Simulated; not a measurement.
# CoSe4Cu2Ge, PBE: a self-consistent calculation at fixed positions

Program: an electronic-structure code (development build), plane waves with its own PAW datasets. The cell is a known structure type with other elements put in, then strained and with its atoms displaced. It was generated, and needn't be a real material.

## Input

Lengths are in Å, energies in eV and positions fractional. Keys for the starting density, mixing and convergence are left out.

```yaml
crystal:
  lattice:
    - [-0.024069, 5.460751, 0.082436]
    - [5.535075, -0.024069, -0.058614]
    - [2.81345, 2.636843, -5.377349]
  atoms:
    - { symbol: Co, position: [0.027727, 0.036164, 0.984394] }
    - { symbol: Se, position: [0.395305, 0.373955, 0.736645] }
    - { symbol: Se, position: [0.606652, 0.12711, 0.276829] }
    - { symbol: Se, position: [0.890837, 0.889084, 0.707004] }
    - { symbol: Se, position: [0.127147, 0.63462, 0.271384] }
    - { symbol: Cu, position: [0.753193, 0.247215, 0.509259] }
    - { symbol: Cu, position: [0.254033, 0.743111, 0.503924] }
    - { symbol: Ge, position: [0.499462, 0.512325, 0.009887] }
kpoints:
  mp_grid: { grid: [4, 4, 4], shift: [0.5, 0.0, 0.0] }
magnetization:
  spin_polarized: false
scf:
  occupations: { method: fermi_dirac }
  lower_state_search: "off"
hamiltonian:
  pseudopotentials: { kind: paw }
  xc: pbe
basis:
  ecutwfc: 420
```

## Result

- Free energy: -44547.9466 eV per cell, -5568.4933 eV per atom (its zero depends on the PAW datasets)
- Energy extrapolated to zero smearing: -44547.8233 eV per cell
- Valence electrons: 133
- k-points at the start of the run: 32
- Spin: not polarised

Electrons near each atom are the smooth valence density's integral over a sphere (radii in Å: Co 1.39, Se 1.40, Cu 1.40, Ge 1.40). The spheres may overlap, only waves up to 11 Å⁻¹ are summed, and the values aren't ionic charges.

| Atom | Electrons |
|---|---|
| Co 1 | 16.49 |
| Se 2 | 15.32 |
| Se 3 | 15.21 |
| Se 4 | 15.27 |
| Se 5 | 15.23 |
| Cu 6 | 19.02 |
| Cu 7 | 19.03 |
| Ge 8 | 13.04 |

Long-wave Fourier components of the smooth valence density, as its integral over the cell times exp(-iG·r), in electrons:

| h k l | d, Å | Re | Im |
|---|---|---|---|
| 0 0 1 | 5.386 | -16.3 | 1.96 |
| 0 1 1 | 4.965 | 3.55 | -1.43 |
| 1 0 0 | 4.929 | 1.49 | -3.66 |
| 0 1 0 | 4.881 | 3.79 | -3.00 |
| 1 0 1 | 4.811 | 0.00 | -1.60 |
| 1 -1 0 | 3.902 | -7.23 | -0.70 |
| 1 1 1 | 3.870 | -8.18 | -8.57 |
| 1 -1 -1 | 3.216 | 52.6 | -43.5 |
| 1 1 0 | 3.153 | 54.5 | 38.9 |
| 1 1 2 | 3.133 | 49.8 | -49.8 |
| 1 -1 1 | 3.107 | 51.0 | 43.3 |
| 1 0 -1 | 3.042 | 3.13 | -5.89 |
| 0 1 2 | 3.042 | 4.74 | 0.33 |
| 0 1 -1 | 2.984 | -0.98 | -4.98 |

This state isn't known to be the ground state.
